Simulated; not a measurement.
# Pd2SnTm, PBE: a self-consistent calculation at fixed positions

Program: an electronic-structure code (development build), plane waves with its own PAW datasets. The cell matches entry 1538600 of the Crystallography Open Database, at 1.023 times its volume per atom.

## Input

Lengths are in Å, energies in eV and positions fractional. Keys for the starting density, mixing and convergence are left out.

```yaml
crystal:
  lattice:
    - [0.0, 3.35929885, 3.35929885]
    - [3.35929885, 0.0, 3.35929885]
    - [3.35929885, 3.35929885, 0.0]
  atoms:
    - { symbol: Pd, position: [0.25, 0.25, 0.25] }
    - { symbol: Pd, position: [0.75, 0.75, 0.75] }
    - { symbol: Sn, position: [0.0, 0.0, 0.0] }
    - { symbol: Tm, position: [0.5, 0.5, 0.5] }
kpoints:
  mp_grid: { grid: [5, 5, 5], shift: [0.0, 0.0, 0.0] }
magnetization:
  spin_polarized: true
scf:
  occupations: { method: fermi_dirac, width: 0.0811 }
hamiltonian:
  pseudopotentials: { kind: paw }
  xc: pbe
basis:
  ecutwfc: 420
```

## Result

- Free energy: -32884.6136 eV per cell, -8221.1534 eV per atom (its zero depends on the PAW datasets)
- Energy extrapolated to zero smearing: -32884.5147 eV per cell
- Valence electrons: 73
- k-points at the start of the run: 63 (the crystal's symmetry wasn't imposed)
- Spin: collinear
- Total spin moment of the cell: about 1.5 μB

Electrons near each atom are the smooth valence density's integral over a sphere (radii in Å: Pd 1.40, Sn 1.40, Tm 1.40). The spheres may overlap, only waves up to 11 Å⁻¹ are summed, and the values aren't ionic charges. The spin moments are the program's own, from other spheres that don't overlap.

| Atom | Electrons | Spin moment, μB |
|---|---|---|
| Pd 1 | 17.33 | 0.01 |
| Pd 2 | 17.33 | 0.01 |
| Sn 3 | 12.30 | 0.01 |
| Tm 4 | 20.93 | 1.48 |

Long-wave Fourier components of the smooth valence density, as its integral over the cell times exp(-iG·r), in electrons:

| h k l | d, Å | Re | Im |
|---|---|---|---|
| 0 0 1 | 3.879 | -8.03 | 0.00 |
| 0 1 0 | 3.879 | -8.03 | 0.00 |
| 1 0 0 | 3.879 | -8.03 | 0.00 |
| 1 1 1 | 3.879 | -8.03 | 0.00 |
| 0 1 1 | 3.359 | 0.29 | 0.00 |
| 1 0 1 | 3.359 | 0.29 | 0.00 |
| 1 1 0 | 3.359 | 0.29 | 0.00 |
| 0 1 -1 | 2.375 | 38.4 | 0.00 |
| 1 0 -1 | 2.375 | 38.4 | 0.00 |
| 1 1 2 | 2.375 | 38.4 | 0.00 |
| 1 2 1 | 2.375 | 38.4 | 0.00 |
| 1 -1 0 | 2.375 | 38.4 | 0.00 |
| 2 1 1 | 2.375 | 38.4 | 0.00 |
| 0 1 2 | 2.026 | -6.44 | 0.00 |

This state isn't known to be the ground state. An open f shell has many self-consistent states, and a run often ends in a higher one.
